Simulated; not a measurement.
# O8I2Na2, a composed functional: a self-consistent calculation at fixed positions

Program: an electronic-structure code (development build), plane waves with its own PAW datasets. The cell is a known structure type with other elements put in, then strained and with its atoms displaced. It was generated, and needn't be a real material.

## Input

Lengths are in Å, energies in eV and positions fractional. Keys for the starting density, mixing and convergence are left out.

```yaml
crystal:
  lattice:
    - [-0.052132, 5.548262, -0.062591]
    - [5.606865, -0.052132, 0.00576]
    - [2.771876, 2.807718, -5.451608]
  atoms:
    - { symbol: O, position: [0.803657, 0.30572, 0.737913] }
    - { symbol: O, position: [0.318137, 0.462328, 0.754302] }
    - { symbol: O, position: [0.44509, 0.970468, 0.744308] }
    - { symbol: O, position: [0.950462, 0.800406, 0.734818] }
    - { symbol: O, position: [0.701409, 0.543004, 0.241866] }
    - { symbol: O, position: [0.203239, 0.695699, 0.256283] }
    - { symbol: O, position: [0.041282, 0.1909, 0.27318] }
    - { symbol: O, position: [0.576722, 0.044123, 0.253812] }
    - { symbol: I, position: [0.504661, 0.991471, 0.009304] }
    - { symbol: I, position: [0.00791, 0.513025, 0.99147] }
    - { symbol: Na, position: [0.25131, 0.253356, 0.488152] }
    - { symbol: Na, position: [0.748216, 0.742382, 0.499673] }
kpoints:
  mp_grid: { grid: [4, 4, 4], shift: [0.5, 0.0, 0.5] }
magnetization:
  spin_polarized: false
scf:
  occupations: { method: fermi_dirac, width: 0.016 }
  lower_state_search: "off"
hamiltonian:
  pseudopotentials: { kind: paw }
  xc: { exchange: r2scan, correlation: pbe }
basis:
  ecutwfc: 500
```

## Result

- Free energy: -22561.9754 eV per cell, -1880.1646 eV per atom (its zero depends on the PAW datasets)
- Energy extrapolated to zero smearing: -22561.9754 eV per cell
- Valence electrons: 100
- k-points at the start of the run: 32
- Spin: not polarised

Electrons near each atom are the smooth valence density's integral over a sphere (radii in Å: O 0.95, I 1.40, Na 1.40). The spheres may overlap, only waves up to 11 Å⁻¹ are summed, and the values aren't ionic charges.

| Atom | Electrons |
|---|---|
| O 1 | 5.55 |
| O 2 | 5.60 |
| O 3 | 5.53 |
| O 4 | 5.56 |
| O 5 | 5.63 |
| O 6 | 5.62 |
| O 7 | 5.48 |
| O 8 | 5.56 |
| I 9 | 15.34 |
| I 10 | 15.34 |
| Na 11 | 8.34 |
| Na 12 | 8.37 |

Long-wave Fourier components of the smooth valence density, as its integral over the cell times exp(-iG·r), in electrons:

| h k l | d, Å | Re | Im |
|---|---|---|---|
| 0 0 1 | 5.422 | 9.49 | -0.64 |
| 0 1 0 | 4.984 | -0.47 | 1.56 |
| 1 0 1 | 4.983 | -0.55 | 0.41 |
| 0 1 1 | 4.976 | -0.72 | 0.50 |
| 1 0 0 | 4.894 | -0.17 | 0.85 |
| 1 -1 0 | 3.980 | -17.2 | 0.58 |
| 1 1 1 | 3.907 | -16.9 | 1.76 |
| 1 -1 1 | 3.235 | -31.9 | 0.22 |
| 1 1 2 | 3.192 | -34.9 | -0.78 |
| 1 -1 -1 | 3.183 | -35.4 | 0.54 |
| 1 1 0 | 3.148 | -32.1 | 1.46 |
| 1 0 2 | 3.060 | 3.20 | 1.63 |
| 0 1 -1 | 3.040 | -0.05 | 3.00 |
| 0 1 2 | 3.036 | 1.87 | -0.40 |

This state isn't known to be the ground state.
